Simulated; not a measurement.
# ZrRb2Cl6, a composed functional: a self-consistent calculation at fixed positions

Program: an electronic-structure code (development build), plane waves with its own PAW datasets. The cell matches entry 1010195 of the Crystallography Open Database, at 0.996 times its volume per atom.

## Input

Lengths are in Å, energies in eV and positions fractional. Keys for the starting density, mixing and convergence are left out.

```yaml
crystal:
  lattice:
    - [0.0, 5.081598, 5.081598]
    - [5.081598, 0.0, 5.081598]
    - [5.081598, 5.081598, 0.0]
  atoms:
    - { symbol: Zr, position: [0.0, 0.0, 0.0] }
    - { symbol: Rb, position: [0.25, 0.25, 0.25] }
    - { symbol: Rb, position: [0.75, 0.75, 0.75] }
    - { symbol: Cl, position: [0.76, 0.24, 0.24] }
    - { symbol: Cl, position: [0.24, 0.76, 0.24] }
    - { symbol: Cl, position: [0.24, 0.76, 0.76] }
    - { symbol: Cl, position: [0.76, 0.24, 0.76] }
    - { symbol: Cl, position: [0.24, 0.24, 0.76] }
    - { symbol: Cl, position: [0.76, 0.76, 0.24] }
kpoints:
  mp_grid: { grid: [2, 2, 2], shift: [0, 0, 0] }
magnetization:
  spin_polarized: false
scf:
  occupations: { method: gaussian, width: 0.0394 }
hamiltonian:
  pseudopotentials: { kind: paw }
  xc: { preset: r2scan0, exx: 0.239 }
basis:
  ecutwfc: 500
```

## Result

The hybrid ran on the mesh above. Its free energy and density were then corrected to a 3×3×3 mesh, by adding the change that an r2SCAN run showed between the two meshes.

- Free energy: -17270.6983 eV per cell, -1918.9665 eV per atom (its zero depends on the PAW datasets)
- Valence electrons: 72
- k-points at the start of the run: 3
- Spin: not polarised

Electrons near each atom are the smooth valence density's integral over a sphere (radii in Å: Zr 1.40, Rb 1.40, Cl 1.28). The spheres may overlap, only waves up to 11 Å⁻¹ are summed, and the values aren't ionic charges.

| Atom | Electrons |
|---|---|
| Zr 1 | 9.97 |
| Rb 2 | 7.44 |
| Rb 3 | 7.44 |
| Cl 4 | 6.28 |
| Cl 5 | 6.28 |
| Cl 6 | 6.28 |
| Cl 7 | 6.28 |
| Cl 8 | 6.28 |
| Cl 9 | 6.28 |

Long-wave Fourier components of the smooth valence density, as its integral over the cell times exp(-iG·r), in electrons:

| h k l | d, Å | Re | Im |
|---|---|---|---|
| 0 0 1 | 5.868 | 11.6 | 0.00 |
| 0 1 0 | 5.868 | 11.6 | 0.00 |
| 1 0 0 | 5.868 | 11.6 | 0.00 |
| 1 1 1 | 5.868 | 11.6 | 0.00 |
| 0 1 1 | 5.082 | 7.02 | 0.00 |
| 1 0 1 | 5.082 | 7.02 | 0.00 |
| 1 1 0 | 5.082 | 7.02 | 0.00 |
| 0 1 -1 | 3.593 | 8.37 | 0.00 |
| 1 0 -1 | 3.593 | 8.37 | 0.00 |
| 1 1 2 | 3.593 | 8.37 | 0.00 |
| 1 2 1 | 3.593 | 8.37 | 0.00 |
| 1 -1 0 | 3.593 | 8.37 | 0.00 |
| 2 1 1 | 3.593 | 8.37 | 0.00 |
| 0 1 2 | 3.064 | 5.39 | 0.00 |

This state isn't known to be the ground state.
